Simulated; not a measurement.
# K2LiAlF6, PBE: a self-consistent calculation at fixed positions

Program: an electronic-structure code (development build), plane waves with its own PAW datasets. The cell is strained, with displaced atoms. It was generated, and needn't be a real material.

## Input

Lengths are in Å, energies in eV and positions fractional. Keys for the starting density, mixing and convergence are left out.

```yaml
crystal:
  lattice:
    - [0.034977, 3.876852, 3.873038]
    - [3.843441, -0.004682, 3.912697]
    - [3.848407, 3.921477, -0.009647]
  atoms:
    - { symbol: K, position: [0.26332, 0.260114, 0.250951] }
    - { symbol: K, position: [0.73374, 0.754916, 0.748113] }
    - { symbol: Li, position: [0.499563, 0.548076, 0.471134] }
    - { symbol: Al, position: [0.991549, 0.010607, 0.983242] }
    - { symbol: F, position: [0.769923, 0.241216, 0.196864] }
    - { symbol: F, position: [0.232161, 0.761703, 0.216655] }
    - { symbol: F, position: [0.242721, 0.758001, 0.742483] }
    - { symbol: F, position: [0.76614, 0.228067, 0.78152] }
    - { symbol: F, position: [0.219856, 0.227645, 0.783584] }
    - { symbol: F, position: [0.768581, 0.791062, 0.225025] }
kpoints:
  mp_grid: { grid: [4, 4, 4], shift: [0.0, 0.5, 0.0] }
magnetization:
  spin_polarized: false
scf:
  occupations: { method: fermi_dirac }
  lower_state_search: "off"
hamiltonian:
  pseudopotentials: { kind: paw }
  xc: pbe
basis:
  ecutwfc: 420
```

## Result

- Free energy: -8682.3364 eV per cell, -868.2336 eV per atom (its zero depends on the PAW datasets)
- Energy extrapolated to zero smearing: -8682.3364 eV per cell
- Valence electrons: 66
- k-points at the start of the run: 32
- Spin: not polarised

Electrons near each atom are the smooth valence density's integral over a sphere (radii in Å: K 1.40, Li 1.40, Al 1.40, F 0.96). The spheres may overlap, only waves up to 11 Å⁻¹ are summed, and the values aren't ionic charges.

| Atom | Electrons |
|---|---|
| K 1 | 7.90 |
| K 2 | 7.90 |
| Li 3 | 3.28 |
| Al 4 | 5.88 |
| F 5 | 6.83 |
| F 6 | 6.78 |
| F 7 | 6.78 |
| F 8 | 6.83 |
| F 9 | 6.80 |
| F 10 | 6.82 |

Long-wave Fourier components of the smooth valence density, as its integral over the cell times exp(-iG·r), in electrons:

| h k l | d, Å | Re | Im |
|---|---|---|---|
| 0 0 1 | 4.497 | 5.66 | 0.02 |
| 0 1 0 | 4.490 | 3.45 | 0.46 |
| 1 1 1 | 4.483 | 6.74 | 0.49 |
| 1 0 0 | 4.429 | 2.16 | 0.06 |
| 1 0 1 | 3.901 | 3.41 | 2.23 |
| 1 1 0 | 3.897 | 3.71 | 0.10 |
| 0 1 1 | 3.828 | 3.31 | -2.60 |
| 0 1 -1 | 2.775 | 1.68 | -3.32 |
| 1 1 2 | 2.747 | 2.50 | -4.86 |
| 1 2 1 | 2.742 | 1.47 | -1.28 |
| 2 1 1 | 2.740 | 1.55 | 0.46 |
| 1 0 -1 | 2.720 | 1.79 | 1.46 |
| 1 -1 0 | 2.718 | 0.90 | 2.85 |
| 1 0 2 | 2.361 | -1.45 | -0.05 |

This state isn't known to be the ground state.
